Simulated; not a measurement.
# YbGe2Re2, PBE: a self-consistent calculation at fixed positions

Program: an electronic-structure code (development build), plane waves with its own PAW datasets. The cell is a known structure type with other elements put in, then strained and with its atoms displaced. It was generated, and needn't be a real material.

## Input

Lengths are in Å, energies in eV and positions fractional. Keys for the starting density, mixing and convergence are left out.

```yaml
crystal:
  lattice:
    - [2.045764, 3.67583, 0.039729]
    - [-2.055982, 3.681729, 0.081114]
    - [-0.070004, 0.118017, 6.987333]
  atoms:
    - { symbol: Yb, position: [0.00249, 0.992459, 0.998547] }
    - { symbol: Ge, position: [0.329215, 0.337597, 0.25646] }
    - { symbol: Ge, position: [0.657749, 0.667847, 0.746866] }
    - { symbol: Re, position: [0.33225, 0.324668, 0.635313] }
    - { symbol: Re, position: [0.657397, 0.664936, 0.367975] }
kpoints:
  mp_grid: { grid: [5, 5, 3], shift: [0.0, 0.0, 0.5] }
magnetization:
  spin_polarized: false
scf:
  occupations: { method: fermi_dirac }
  lower_state_search: "off"
hamiltonian:
  pseudopotentials: { kind: paw }
  xc: pbe
basis:
  ecutwfc: 420
```

## Result

- Free energy: -44120.0629 eV per cell, -8824.0126 eV per atom (its zero depends on the PAW datasets)
- Energy extrapolated to zero smearing: -44119.9395 eV per cell
- Valence electrons: 82
- k-points at the start of the run: 38
- Spin: not polarised

Electrons near each atom are the smooth valence density's integral over a sphere (radii in Å: Yb 1.40, Ge 1.40, Re 1.40). The spheres may overlap, only waves up to 11 Å⁻¹ are summed, and the values aren't ionic charges.

| Atom | Electrons |
|---|---|
| Yb 1 | 22.00 |
| Ge 2 | 13.37 |
| Ge 3 | 13.39 |
| Re 4 | 13.52 |
| Re 5 | 13.52 |

Long-wave Fourier components of the smooth valence density, as its integral over the cell times exp(-iG·r), in electrons:

| h k l | d, Å | Re | Im |
|---|---|---|---|
| 0 0 1 | 6.983 | 3.47 | 0.39 |
| 1 1 0 | 3.677 | -1.89 | -0.31 |
| 0 1 0 | 3.585 | -2.11 | 0.74 |
| 1 0 0 | 3.578 | -2.99 | -1.06 |
| 0 0 2 | 3.492 | -5.27 | 0.81 |
| 1 1 1 | 3.299 | 29.8 | 0.63 |
| 0 1 1 | 3.234 | 17.2 | 1.83 |
| 1 1 -1 | 3.210 | 16.8 | 1.09 |
| 1 0 -1 | 3.186 | 29.4 | 0.26 |
| 1 0 1 | 3.183 | 17.2 | -0.25 |
| 0 1 -1 | 3.147 | 28.5 | 0.28 |
| 1 1 2 | 2.575 | 34.7 | 1.32 |
| 0 1 2 | 2.545 | 13.6 | 0.46 |
| 1 0 -2 | 2.501 | 34.2 | 0.63 |

This state isn't known to be the ground state.
